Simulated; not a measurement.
# Mn2P2Rb2, HSE06: a self-consistent calculation at fixed positions

Program: an electronic-structure code (development build), plane waves with its own PAW datasets. The cell matches entry 1521903 of the Crystallography Open Database, at 1.026 times its volume per atom.

## Input

Lengths are in Å, energies in eV and positions fractional. Keys for the starting density, mixing and convergence are left out.

```yaml
crystal:
  lattice:
    - [4.302629, 0.0, 0.0]
    - [0.0, 4.302629, 0.0]
    - [0.0, 0.0, 8.023303]
  atoms:
    - { symbol: Mn, position: [0.0, 0.0, 0.0] }
    - { symbol: Mn, position: [0.5, 0.5, 0.0] }
    - { symbol: P, position: [0.0, 0.5, 0.1764] }
    - { symbol: P, position: [0.5, 0.0, 0.8236] }
    - { symbol: Rb, position: [0.0, 0.5, 0.6414] }
    - { symbol: Rb, position: [0.5, 0.0, 0.3586] }
kpoints:
  mp_grid: { grid: [3, 3, 1], shift: [0, 0, 0] }
magnetization:
  spin_polarized: false
scf:
  occupations: { method: fermi_dirac }
hamiltonian:
  pseudopotentials: { kind: paw }
  xc: hse06
basis:
  ecutwfc: 420
```

## Result

The hybrid ran on the mesh above. Its free energy and density were then corrected to a 4×4×3 mesh, by adding the change that a PBE run showed between the two meshes.

- Free energy: -15843.4605 eV per cell, -2640.5767 eV per atom (its zero depends on the PAW datasets)
- Valence electrons: 58
- k-points at the start of the run: 3
- Spin: not polarised

Electrons near each atom are the smooth valence density's integral over a sphere (radii in Å: Mn 1.40, P 1.39, Rb 1.40). The spheres may overlap, only waves up to 11 Å⁻¹ are summed, and the values aren't ionic charges.

| Atom | Electrons |
|---|---|
| Mn 1 | 14.17 |
| Mn 2 | 14.17 |
| P 3 | 4.44 |
| P 4 | 4.44 |
| Rb 5 | 7.50 |
| Rb 6 | 7.50 |

Long-wave Fourier components of the smooth valence density, as its integral over the cell times exp(-iG·r), in electrons:

| h k l | d, Å | Re | Im |
|---|---|---|---|
| 0 0 1 | 8.023 | 22.4 | 0.00 |
| 0 0 2 | 4.012 | 18.0 | 0.00 |
| 0 1 1 | 3.792 | 0.00 | -3.37 |
| 0 1 -1 | 3.792 | 0.00 | 3.37 |
| 1 0 1 | 3.792 | 0.00 | 3.37 |
| 1 0 -1 | 3.792 | 0.00 | -3.37 |
| 1 1 0 | 3.042 | 8.53 | 0.00 |
| 1 -1 0 | 3.042 | 8.53 | 0.00 |
| 0 1 2 | 2.934 | 0.00 | 10.4 |
| 0 1 -2 | 2.934 | 0.00 | -10.4 |
| 1 0 2 | 2.934 | 0.00 | -10.4 |
| 1 0 -2 | 2.934 | 0.00 | 10.4 |
| 1 1 1 | 2.845 | 23.7 | 0.00 |
| 1 1 -1 | 2.845 | 23.7 | 0.00 |

This state isn't known to be the ground state.
